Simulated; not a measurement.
# SrCr, r2SCAN: a self-consistent calculation at fixed positions

Program: an electronic-structure code (development build), plane waves with its own PAW datasets. The cell is a known structure type with other elements put in, then strained and with its atoms displaced. It was generated, and needn't be a real material.

## Input

Lengths are in Å, energies in eV and positions fractional. Keys for the starting density, mixing and convergence are left out.

```yaml
crystal:
  lattice:
    - [3.546194, -0.002381, 0.012217]
    - [-0.002381, 3.5336, -0.000757]
    - [0.012217, -0.000757, 3.555713]
  atoms:
    - { symbol: Sr, position: [0.498774, 0.479374, 0.594824] }
    - { symbol: Cr, position: [0.984997, 0.016882, 0.022573] }
kpoints:
  mp_grid: { grid: [5, 5, 5], shift: [0.5, 0.0, 0.0] }
magnetization:
  spin_polarized: false
scf:
  occupations: { method: fermi_dirac, width: 0.0125 }
  lower_state_search: "off"
hamiltonian:
  pseudopotentials: { kind: paw }
  xc: r2scan
basis:
  ecutwfc: 500
```

## Result

- Free energy: -6933.1884 eV per cell, -3466.5942 eV per atom (its zero depends on the PAW datasets)
- Energy extrapolated to zero smearing: -6933.1868 eV per cell
- Valence electrons: 24
- k-points at the start of the run: 63
- Spin: not polarised

Electrons near each atom are the smooth valence density's integral over a sphere (radii in Å: Sr 1.40, Cr 1.40). The spheres may overlap, only waves up to 11 Å⁻¹ are summed, and the values aren't ionic charges.

| Atom | Electrons |
|---|---|
| Sr 1 | 8.31 |
| Cr 2 | 13.07 |

Long-wave Fourier components of the smooth valence density, as its integral over the cell times exp(-iG·r), in electrons:

| h k l | d, Å | Re | Im |
|---|---|---|---|
| 0 0 1 | 3.556 | 5.66 | 1.63 |
| 1 0 0 | 3.546 | 4.75 | 0.92 |
| 0 1 0 | 3.534 | 4.80 | -1.78 |
| 1 0 1 | 2.519 | 11.2 | -2.40 |
| 0 1 -1 | 2.507 | 10.9 | 2.68 |
| 0 1 1 | 2.506 | 11.1 | -3.61 |
| 1 -1 0 | 2.505 | 11.5 | 1.19 |
| 1 0 -1 | 2.502 | 10.9 | 3.93 |
| 1 1 0 | 2.501 | 11.7 | 0.39 |
| 1 -1 1 | 2.053 | 4.85 | 2.07 |
| 1 1 1 | 2.050 | 4.46 | 0.07 |
| 1 -1 -1 | 2.043 | 4.24 | 1.17 |
| 1 1 -1 | 2.042 | 4.83 | -0.80 |
| 0 0 2 | 1.778 | 6.26 | -3.17 |

This state isn't known to be the ground state.
